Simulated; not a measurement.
# Fe2C2O6, a composed functional +U: a self-consistent calculation at fixed positions

Program: an electronic-structure code (development build), plane waves with its own PAW datasets. The cell is strained, with displaced atoms. It was generated, and needn't be a real material.

## Input

Lengths are in Å, energies in eV and positions fractional. Keys for the starting density, mixing and convergence are left out.

```yaml
crystal:
  lattice:
    - [4.222685, 0.015432, -0.019211]
    - [-2.097979, 3.688355, 0.019268]
    - [-0.027372, -2.453322, 4.123734]
  atoms:
    - { symbol: Fe, position: [0.004179, 0.042659, 0.028322] }
    - { symbol: Fe, position: [0.528659, 0.994866, 0.48939] }
    - { symbol: C, position: [0.276807, 0.550615, 0.765863] }
    - { symbol: C, position: [0.731155, 0.496423, 0.262411] }
    - { symbol: O, position: [0.54424, 0.512626, 0.772005] }
    - { symbol: O, position: [0.200737, 0.736131, 0.723022] }
    - { symbol: O, position: [0.971638, 0.222843, 0.75337] }
    - { symbol: O, position: [0.430805, 0.462017, 0.270654] }
    - { symbol: O, position: [0.741565, 0.204067, 0.246142] }
    - { symbol: O, position: [0.012992, 0.79987, 0.269672] }
kpoints:
  mp_grid: { grid: [5, 6, 4], shift: [0.0, 0.5, 0.5] }
magnetization:
  spin_polarized: false
scf:
  occupations: { method: fermi_dirac }
  lower_state_search: "off"
hamiltonian:
  pseudopotentials: { kind: paw }
  xc: { exchange: rpw86, correlation: pbe }
  hubbard:
    projectors: all-electron-ortho-atomic
    sites: [{ species: C, l: p, u_eff: 1.78 }]
total_charge: 2
basis:
  ecutwfc: 420
```

## Result

- Free energy: -12975.4377 eV per cell, -1297.5438 eV per atom (its zero depends on the PAW datasets)
- Energy extrapolated to zero smearing: -12975.3237 eV per cell
- Valence electrons: 74
- k-points at the start of the run: 60
- Spin: not polarised

Electrons near each atom are the smooth valence density's integral over a sphere (radii in Å: Fe 1.40, C 1.06, O 0.95). The spheres may overlap, only waves up to 11 Å⁻¹ are summed, and the values aren't ionic charges.

| Atom | Electrons |
|---|---|
| Fe 1 | 18.07 |
| Fe 2 | 17.20 |
| C 3 | 7.11 |
| C 4 | 6.67 |
| O 5 | 6.11 |
| O 6 | 6.36 |
| O 7 | 6.03 |
| O 8 | 6.27 |
| O 9 | 6.23 |
| O 10 | 6.07 |

Eigenvalues of the Hubbard occupation matrices (for one spin):

- C 3 2p: 0.40 0.41 0.45
- C 4 2p: 0.41 0.42 0.42

Long-wave Fourier components of the smooth valence density, as its integral over the cell times exp(-iG·r), in electrons:

| h k l | d, Å | Re | Im |
|---|---|---|---|
| 0 0 1 | 4.130 | -1.32 | -3.15 |
| 0 1 -1 | 3.537 | 2.09 | 0.45 |
| 1 0 0 | 3.521 | 1.28 | 1.86 |
| 1 -1 0 | 3.516 | 0.93 | 5.68 |
| 0 1 0 | 3.181 | 12.8 | -2.76 |
| 1 0 -1 | 3.170 | 13.3 | -1.33 |
| 1 -1 1 | 3.134 | 14.2 | -1.52 |
| 1 -1 -1 | 2.375 | 25.8 | 3.26 |
| 0 1 -2 | 2.368 | 26.3 | 2.30 |
| 1 0 1 | 2.363 | 25.1 | -1.24 |
| 1 1 -1 | 2.135 | 10.3 | -4.49 |
| 1 -2 1 | 2.121 | 11.2 | 2.26 |
| 2 -1 0 | 2.111 | 11.3 | -2.05 |
| 0 0 2 | 2.065 | -4.35 | -0.09 |

This state isn't known to be the ground state.
